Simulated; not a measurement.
# Cd4As6Br2Hg, PBE: a self-consistent calculation at fixed positions

Program: an electronic-structure code (development build), plane waves with its own PAW datasets. The cell is a crystal's, with a point defect. It was generated, and needn't be a real material.

## Input

Lengths are in Å, energies in eV and positions fractional. Keys for the starting density, mixing and convergence are left out.

```yaml
crystal:
  lattice:
    - [4.220439, 4.879983, -0.060178]
    - [4.259705, -4.914565, -0.084807]
    - [1.738733, -0.027035, -7.875029]
  atoms:
    - { symbol: Cd, position: [0.151456, 0.847146, 0.005034] }
    - { symbol: Cd, position: [0.842298, 0.148674, 0.50209] }
    - { symbol: Cd, position: [0.644618, 0.363888, 0.912734] }
    - { symbol: Cd, position: [0.350813, 0.631455, 0.419828] }
    - { symbol: As, position: [0.179235, 0.071551, 0.678878] }
    - { symbol: As, position: [0.077822, 0.178524, 0.18051] }
    - { symbol: As, position: [0.032422, 0.448997, 0.952871] }
    - { symbol: As, position: [0.450177, 0.028241, 0.465861] }
    - { symbol: As, position: [0.41408, 0.323589, 0.231766] }
    - { symbol: As, position: [0.337887, 0.420731, 0.740889] }
    - { symbol: Br, position: [0.634358, 0.882841, 0.969363] }
    - { symbol: Br, position: [0.883679, 0.622217, 0.45147] }
    - { symbol: Hg, position: [0.949693, 0.706234, 0.733061] }
kpoints:
  mp_grid: { grid: [3, 3, 3], shift: [0.5, 0.0, 0.0] }
magnetization:
  spin_polarized: false
scf:
  occupations: { method: fermi_dirac }
  lower_state_search: "off"
hamiltonian:
  pseudopotentials: { kind: paw }
  xc: pbe
total_charge: -1
basis:
  ecutwfc: 420
```

## Result

- Free energy: -81524.3700 eV per cell, -6271.1054 eV per atom (its zero depends on the PAW datasets)
- Energy extrapolated to zero smearing: -81524.3137 eV per cell
- Valence electrons: 205
- k-points at the start of the run: 14
- Spin: not polarised

Electrons near each atom are the smooth valence density's integral over a sphere (radii in Å: Cd 1.40, As 1.40, Br 1.40, Hg 1.40). The spheres may overlap, only waves up to 11 Å⁻¹ are summed, and the values aren't ionic charges.

| Atom | Electrons |
|---|---|
| Cd 1 | 18.70 |
| Cd 2 | 18.71 |
| Cd 3 | 18.84 |
| Cd 4 | 18.73 |
| As 5 | 14.25 |
| As 6 | 14.17 |
| As 7 | 14.38 |
| As 8 | 14.18 |
| As 9 | 14.12 |
| As 10 | 14.13 |
| Br 11 | 6.06 |
| Br 12 | 6.17 |
| Hg 13 | 18.94 |

Long-wave Fourier components of the smooth valence density, as its integral over the cell times exp(-iG·r), in electrons:

| h k l | d, Å | Re | Im |
|---|---|---|---|
| 0 0 1 | 7.844 | -1.77 | 19.2 |
| 0 1 0 | 6.331 | -7.03 | -18.3 |
| 1 0 0 | 6.289 | 15.3 | -30.1 |
| 0 1 1 | 5.431 | -31.2 | -10.7 |
| 1 0 1 | 5.385 | 7.17 | 17.7 |
| 1 -1 0 | 4.897 | 2.01 | -17.1 |
| 0 1 -1 | 4.540 | -6.47 | 8.25 |
| 1 0 -1 | 4.537 | 26.3 | -18.6 |
| 1 -1 -1 | 4.163 | -24.5 | -30.5 |
| 1 -1 1 | 4.145 | 27.6 | -30.6 |
| 1 1 0 | 4.125 | 21.8 | 12.3 |
| 1 1 1 | 4.060 | -11.0 | -9.63 |
| 0 0 2 | 3.922 | 21.7 | 15.8 |
| 0 1 2 | 3.643 | 8.15 | -16.6 |

This state isn't known to be the ground state.
